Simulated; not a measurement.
# Pd2Zn2CuO8, r2SCAN: a self-consistent calculation at fixed positions

Program: an electronic-structure code (development build), plane waves with its own PAW datasets. The cell is a known structure type with other elements put in, at an estimated volume. It was generated, and needn't be a real material.

## Input

Lengths are in Å, energies in eV and positions fractional. Keys for the starting density, mixing and convergence are left out.

```yaml
crystal:
  lattice:
    - [4.89895448, 0.0, 0.0]
    - [0.36628628, 6.43076329, 0.0]
    - [-1.91901981, -1.65223294, 4.43027347]
  atoms:
    - { symbol: Pd, position: [0.8647, 0.2761, 0.138] }
    - { symbol: Pd, position: [0.1353, 0.7239, 0.862] }
    - { symbol: Zn, position: [0.2303, 0.1857, 0.7357] }
    - { symbol: Zn, position: [0.7697, 0.8143, 0.2643] }
    - { symbol: Cu, position: [0.5, 0.5, 0.5] }
    - { symbol: O, position: [0.6336, 0.1554, 0.7986] }
    - { symbol: O, position: [0.3664, 0.8446, 0.2014] }
    - { symbol: O, position: [0.1838, 0.3332, 0.129] }
    - { symbol: O, position: [0.8162, 0.6668, 0.871] }
    - { symbol: O, position: [0.733, 0.5045, 0.2921] }
    - { symbol: O, position: [0.267, 0.4955, 0.7079] }
    - { symbol: O, position: [0.9082, 0.1212, 0.3429] }
    - { symbol: O, position: [0.0918, 0.8788, 0.6571] }
kpoints:
  mp_grid: { grid: [4, 3, 4], shift: [0.0, 0.0, 0.0] }
magnetization:
  spin_polarized: false
scf:
  occupations: { method: fermi_dirac, width: 0.0526 }
  lower_state_search: "off"
hamiltonian:
  pseudopotentials: { kind: paw }
  xc: r2scan
basis:
  ecutwfc: 500
```

## Result

- Free energy: -31775.9069 eV per cell, -2444.3005 eV per atom (its zero depends on the PAW datasets)
- Energy extrapolated to zero smearing: -31775.8816 eV per cell
- Valence electrons: 127
- k-points at the start of the run: 26
- Spin: not polarised

Electrons near each atom are the smooth valence density's integral over a sphere (radii in Å: Pd 1.40, Zn 1.40, Cu 1.40, O 0.95). The spheres may overlap, only waves up to 11 Å⁻¹ are summed, and the values aren't ionic charges.

| Atom | Electrons |
|---|---|
| Pd 1 | 20.84 |
| Pd 2 | 20.84 |
| Zn 3 | 12.06 |
| Zn 4 | 12.06 |
| Cu 5 | 19.54 |
| O 6 | 5.96 |
| O 7 | 5.96 |
| O 8 | 5.97 |
| O 9 | 5.97 |
| O 10 | 6.02 |
| O 11 | 6.02 |
| O 12 | 6.00 |
| O 13 | 6.00 |

Long-wave Fourier components of the smooth valence density, as its integral over the cell times exp(-iG·r), in electrons:

| h k l | d, Å | Re | Im |
|---|---|---|---|
| 0 1 0 | 6.025 | -16.6 | 0.00 |
| 1 0 0 | 4.523 | 9.60 | 0.00 |
| 0 0 1 | 4.430 | 1.83 | 0.00 |
| 0 1 -1 | 4.372 | 16.6 | 0.00 |
| 1 0 -1 | 4.021 | -11.0 | 0.00 |
| 1 1 -1 | 3.797 | 10.4 | 0.00 |
| 1 -1 0 | 3.772 | 11.1 | 0.00 |
| 1 1 0 | 3.480 | 18.7 | 0.00 |
| 0 1 1 | 3.091 | 3.46 | 0.00 |
| 0 2 -1 | 3.032 | -57.4 | 0.00 |
| 1 -1 -1 | 3.023 | -47.8 | 0.00 |
| 0 2 0 | 3.013 | -17.0 | 0.00 |
| 1 2 -1 | 2.753 | 19.3 | 0.00 |
| 1 -1 1 | 2.742 | -9.53 | 0.00 |

This state isn't known to be the ground state.
